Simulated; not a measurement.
# Se4Ru4Ge4, r2SCAN: a self-consistent calculation at fixed positions

Program: an electronic-structure code (development build), plane waves with its own PAW datasets. The cell is a known structure type with other elements put in, at an estimated volume. It was generated, and needn't be a real material.

## Input

Lengths are in Å, energies in eV and positions fractional. Keys for the starting density, mixing and convergence are left out.

```yaml
crystal:
  lattice:
    - [6.93317, 0.0, 0.0]
    - [0.0, 4.140045, 0.0]
    - [0.0, 0.0, 7.928639]
  atoms:
    - { symbol: Se, position: [0.01789, 0.25, 0.67656] }
    - { symbol: Se, position: [0.48211, 0.75, 0.17656] }
    - { symbol: Se, position: [0.51789, 0.25, 0.82344] }
    - { symbol: Se, position: [0.98211, 0.75, 0.32344] }
    - { symbol: Ru, position: [0.15738, 0.25, 0.06922] }
    - { symbol: Ru, position: [0.34262, 0.75, 0.56922] }
    - { symbol: Ru, position: [0.65738, 0.25, 0.43078] }
    - { symbol: Ru, position: [0.84262, 0.75, 0.93078] }
    - { symbol: Ge, position: [0.27997, 0.25, 0.38311] }
    - { symbol: Ge, position: [0.22003, 0.75, 0.88311] }
    - { symbol: Ge, position: [0.77997, 0.25, 0.11689] }
    - { symbol: Ge, position: [0.72003, 0.75, 0.61689] }
kpoints:
  mp_grid: { grid: [3, 4, 3], shift: [0.5, 0.0, 0.0] }
magnetization:
  spin_polarized: false
scf:
  occupations: { method: fermi_dirac }
  lower_state_search: "off"
hamiltonian:
  pseudopotentials: { kind: paw }
  xc: r2scan
basis:
  ecutwfc: 500
```

## Result

- Free energy: -62681.8827 eV per cell, -5223.4902 eV per atom (its zero depends on the PAW datasets)
- Energy extrapolated to zero smearing: -62681.7253 eV per cell
- Valence electrons: 184
- k-points at the start of the run: 12
- Spin: not polarised

Electrons near each atom are the smooth valence density's integral over a sphere (radii in Å: Se 1.40, Ru 1.40, Ge 1.40). The spheres may overlap, only waves up to 11 Å⁻¹ are summed, and the values aren't ionic charges.

| Atom | Electrons |
|---|---|
| Se 1 | 14.80 |
| Se 2 | 14.80 |
| Se 3 | 14.80 |
| Se 4 | 14.80 |
| Ru 5 | 14.99 |
| Ru 6 | 14.99 |
| Ru 7 | 14.99 |
| Ru 8 | 14.99 |
| Ge 9 | 12.90 |
| Ge 10 | 12.90 |
| Ge 11 | 12.90 |
| Ge 12 | 12.90 |

Long-wave Fourier components of the smooth valence density, as its integral over the cell times exp(-iG·r), in electrons:

| h k l | d, Å | Re | Im |
|---|---|---|---|
| 1 0 1 | 5.219 | 8.96 | 0.00 |
| 1 0 -1 | 5.219 | 8.96 | 0.00 |
| 0 0 2 | 3.964 | 4.66 | 0.00 |
| 0 1 1 | 3.670 | -4.12 | 0.00 |
| 0 1 -1 | 3.670 | 4.12 | 0.00 |
| 2 0 0 | 3.467 | -9.70 | 0.00 |
| 1 0 2 | 3.442 | 8.68 | 0.00 |
| 1 0 -2 | 3.442 | -8.68 | 0.00 |
| 1 1 1 | 3.244 | 0.27 | 0.00 |
| 1 1 -1 | 3.244 | 0.27 | 0.00 |
| 1 -1 1 | 3.244 | -0.27 | 0.00 |
| 1 -1 -1 | 3.244 | -0.27 | 0.00 |
| 2 0 1 | 3.176 | 3.06 | 0.00 |
| 2 0 -1 | 3.176 | -3.06 | 0.00 |

This state isn't known to be the ground state.
